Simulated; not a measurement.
# Te4Tb2, PBEsol: a self-consistent calculation at fixed positions

Program: an electronic-structure code (development build), plane waves with its own PAW datasets. The cell is a known structure type with other elements put in, at an estimated volume. It was generated, and needn't be a real material.

## Input

Lengths are in Å, energies in eV and positions fractional. Keys for the starting density, mixing and convergence are left out.

```yaml
crystal:
  lattice:
    - [0.0, 4.50850467, 4.50850467]
    - [4.50850467, 0.0, 4.50850467]
    - [4.50850467, 4.50850467, 0.0]
  atoms:
    - { symbol: Te, position: [0.625, 0.625, 0.625] }
    - { symbol: Te, position: [0.125, 0.625, 0.625] }
    - { symbol: Te, position: [0.625, 0.625, 0.125] }
    - { symbol: Te, position: [0.625, 0.125, 0.625] }
    - { symbol: Tb, position: [0.0, 0.0, 0.0] }
    - { symbol: Tb, position: [0.25, 0.25, 0.25] }
kpoints:
  mp_grid: { grid: [4, 4, 4], shift: [0.0, 0.0, 0.0] }
magnetization:
  spin_polarized: false
scf:
  occupations: { method: fermi_dirac }
  lower_state_search: "off"
hamiltonian:
  pseudopotentials: { kind: paw }
  xc: pbesol
basis:
  ecutwfc: 420
```

## Result

- Free energy: -47272.1588 eV per cell, -7878.6931 eV per atom (its zero depends on the PAW datasets)
- Energy extrapolated to zero smearing: -47271.2695 eV per cell
- Valence electrons: 102
- k-points at the start of the run: 8
- Spin: not polarised

Electrons near each atom are the smooth valence density's integral over a sphere (radii in Å: Te 1.40, Tb 1.40). The spheres may overlap, only waves up to 11 Å⁻¹ are summed, and the values aren't ionic charges.

| Atom | Electrons |
|---|---|
| Te 1 | 14.05 |
| Te 2 | 14.05 |
| Te 3 | 14.05 |
| Te 4 | 14.05 |
| Tb 5 | 16.78 |
| Tb 6 | 16.78 |

Long-wave Fourier components of the smooth valence density, as its integral over the cell times exp(-iG·r), in electrons:

| h k l | d, Å | Re | Im |
|---|---|---|---|
| 0 0 1 | 5.206 | -2.93 | 2.93 |
| 0 1 0 | 5.206 | -2.93 | 2.93 |
| 1 0 0 | 5.206 | -2.93 | 2.93 |
| 1 1 1 | 5.206 | -2.93 | -2.93 |
| 1 2 1 | 3.188 | 24.2 | 0.00 |
| 2 1 1 | 3.188 | 24.2 | 0.00 |
| 0 1 -1 | 3.188 | 24.2 | 0.00 |
| 1 0 -1 | 3.188 | 24.2 | 0.00 |
| 1 1 2 | 3.188 | 24.2 | 0.00 |
| 1 -1 0 | 3.188 | 24.2 | 0.00 |
| 0 1 2 | 2.719 | 23.0 | 23.0 |
| 0 2 1 | 2.719 | 23.0 | 23.0 |
| 1 0 2 | 2.719 | 23.0 | 23.0 |
| 1 1 -1 | 2.719 | 23.0 | -23.0 |

This state isn't known to be the ground state.
